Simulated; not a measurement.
# Ba2Br2F2, Hartree-Fock: a self-consistent calculation at fixed positions

Program: an electronic-structure code (development build), plane waves with its own PAW datasets. The cell is strained, with displaced atoms. It was generated, and needn't be a real material.

## Input

Lengths are in Å, energies in eV and positions fractional. Keys for the starting density, mixing and convergence are left out.

```yaml
crystal:
  lattice:
    - [4.443681, 0.077138, 0.134167]
    - [0.077138, 4.514946, 0.114916]
    - [0.221459, 0.189683, 7.321603]
  atoms:
    - { symbol: Ba, position: [0.254047, 0.304747, 0.196164] }
    - { symbol: Ba, position: [0.748658, 0.762073, 0.829841] }
    - { symbol: Br, position: [0.272107, 0.292343, 0.617448] }
    - { symbol: Br, position: [0.718501, 0.720956, 0.371536] }
    - { symbol: F, position: [0.775493, 0.254487, 0.989593] }
    - { symbol: F, position: [0.281594, 0.741558, 0.991178] }
kpoints:
  mp_grid: { grid: [2, 2, 2], shift: [0, 0, 0] }
magnetization:
  spin_polarized: false
scf:
  occupations: { method: fermi_dirac }
hamiltonian:
  pseudopotentials: { kind: paw }
  xc: hf
basis:
  ecutwfc: 420
```

## Result

The hybrid ran on the mesh above. Its free energy and density were then corrected to a 4×4×3 mesh, by adding the change that a PBE run showed between the two meshes.

- Free energy: -18865.4340 eV per cell, -3144.2390 eV per atom (its zero depends on the PAW datasets)
- Valence electrons: 48
- k-points at the start of the run: 8
- Spin: not polarised

Electrons near each atom are the smooth valence density's integral over a sphere (radii in Å: Ba 1.40, Br 1.40, F 0.96). The spheres may overlap, only waves up to 11 Å⁻¹ are summed, and the values aren't ionic charges.

| Atom | Electrons |
|---|---|
| Ba 1 | 7.32 |
| Ba 2 | 7.34 |
| Br 3 | 6.23 |
| Br 4 | 6.23 |
| F 5 | 6.86 |
| F 6 | 6.89 |

Long-wave Fourier components of the smooth valence density, as its integral over the cell times exp(-iG·r), in electrons:

| h k l | d, Å | Re | Im |
|---|---|---|---|
| 0 0 1 | 7.305 | 11.2 | 0.04 |
| 0 1 0 | 4.509 | -4.20 | 0.38 |
| 1 0 0 | 4.436 | -2.02 | 0.02 |
| 0 1 1 | 3.925 | -2.45 | 2.71 |
| 1 0 1 | 3.895 | -2.54 | 1.37 |
| 0 1 -1 | 3.754 | 3.21 | -0.68 |
| 1 0 -1 | 3.696 | 3.71 | 0.71 |
| 0 0 2 | 3.652 | 6.20 | 2.49 |
| 1 1 0 | 3.214 | -2.09 | -0.20 |
| 1 -1 0 | 3.112 | 2.12 | 4.07 |
| 1 1 1 | 3.031 | 11.8 | -0.59 |
| 0 1 2 | 2.910 | -9.65 | 1.27 |
| 1 0 2 | 2.905 | -10.4 | 0.27 |
| 1 -1 1 | 2.871 | -11.7 | 1.40 |

This state isn't known to be the ground state.
